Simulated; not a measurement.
# HgAs2O6, PBEsol: a self-consistent calculation at fixed positions

Program: an electronic-structure code (development build), plane waves with its own PAW datasets. The cell is strained, with displaced atoms. It was generated, and needn't be a real material.

## Input

Lengths are in Å, energies in eV and positions fractional. Keys for the starting density, mixing and convergence are left out.

```yaml
crystal:
  lattice:
    - [4.879197, -0.01379, 0.05697]
    - [-2.451541, 4.090446, -0.027111]
    - [0.058557, 0.00163, 4.890648]
  atoms:
    - { symbol: Hg, position: [0.009862, 0.025493, 0.985955] }
    - { symbol: As, position: [0.347392, 0.716101, 0.493962] }
    - { symbol: As, position: [0.665462, 0.313776, 0.488999] }
    - { symbol: O, position: [0.355841, 0.967451, 0.303679] }
    - { symbol: O, position: [0.977777, 0.36225, 0.295118] }
    - { symbol: O, position: [0.600593, 0.618967, 0.311298] }
    - { symbol: O, position: [0.019003, 0.609169, 0.685755] }
    - { symbol: O, position: [0.628527, 0.056701, 0.698735] }
    - { symbol: O, position: [0.407228, 0.399934, 0.723899] }
kpoints:
  mp_grid: { grid: [4, 5, 4], shift: [0.5, 0.0, 0.5] }
magnetization:
  spin_polarized: false
scf:
  occupations: { method: fermi_dirac, width: 0.0133 }
  lower_state_search: "off"
hamiltonian:
  pseudopotentials: { kind: paw }
  xc: pbesol
basis:
  ecutwfc: 420
```

## Result

- Free energy: -26649.2317 eV per cell, -2961.0257 eV per atom (its zero depends on the PAW datasets)
- Energy extrapolated to zero smearing: -26649.2317 eV per cell
- Valence electrons: 86
- k-points at the start of the run: 40
- Spin: not polarised

Electrons near each atom are the smooth valence density's integral over a sphere (radii in Å: Hg 1.40, As 1.40, O 0.95). The spheres may overlap, only waves up to 11 Å⁻¹ are summed, and the values aren't ionic charges.

| Atom | Electrons |
|---|---|
| Hg 1 | 18.42 |
| As 2 | 17.77 |
| As 3 | 17.68 |
| O 4 | 6.15 |
| O 5 | 5.86 |
| O 6 | 5.80 |
| O 7 | 5.90 |
| O 8 | 6.10 |
| O 9 | 5.69 |

Long-wave Fourier components of the smooth valence density, as the integral over the cell of the density times exp(-iG·r), in electrons:

| h k l | d, Å | Re | Im |
|---|---|---|---|
| 0 0 1 | 4.890 | -18.3 | 0.32 |
| 1 -1 0 | 4.199 | -6.06 | 0.66 |
| 1 0 0 | 4.177 | -2.19 | -0.47 |
| 0 1 0 | 4.083 | 2.64 | -2.72 |
| 1 -1 1 | 3.217 | 29.4 | 3.51 |
| 1 0 1 | 3.209 | 24.9 | -0.81 |
| 1 -1 -1 | 3.154 | 27.4 | 0.99 |
| 1 0 -1 | 3.144 | 24.7 | -2.48 |
| 0 1 1 | 3.135 | 21.7 | -2.96 |
| 0 1 -1 | 3.133 | 18.0 | -3.66 |
| 0 0 2 | 2.445 | 9.02 | 4.41 |
| 2 -1 0 | 2.439 | 14.9 | 1.19 |
| 1 -2 0 | 2.383 | 13.6 | 2.65 |
| 1 1 0 | 2.371 | 19.9 | -4.89 |

This state isn't known to be the ground state.
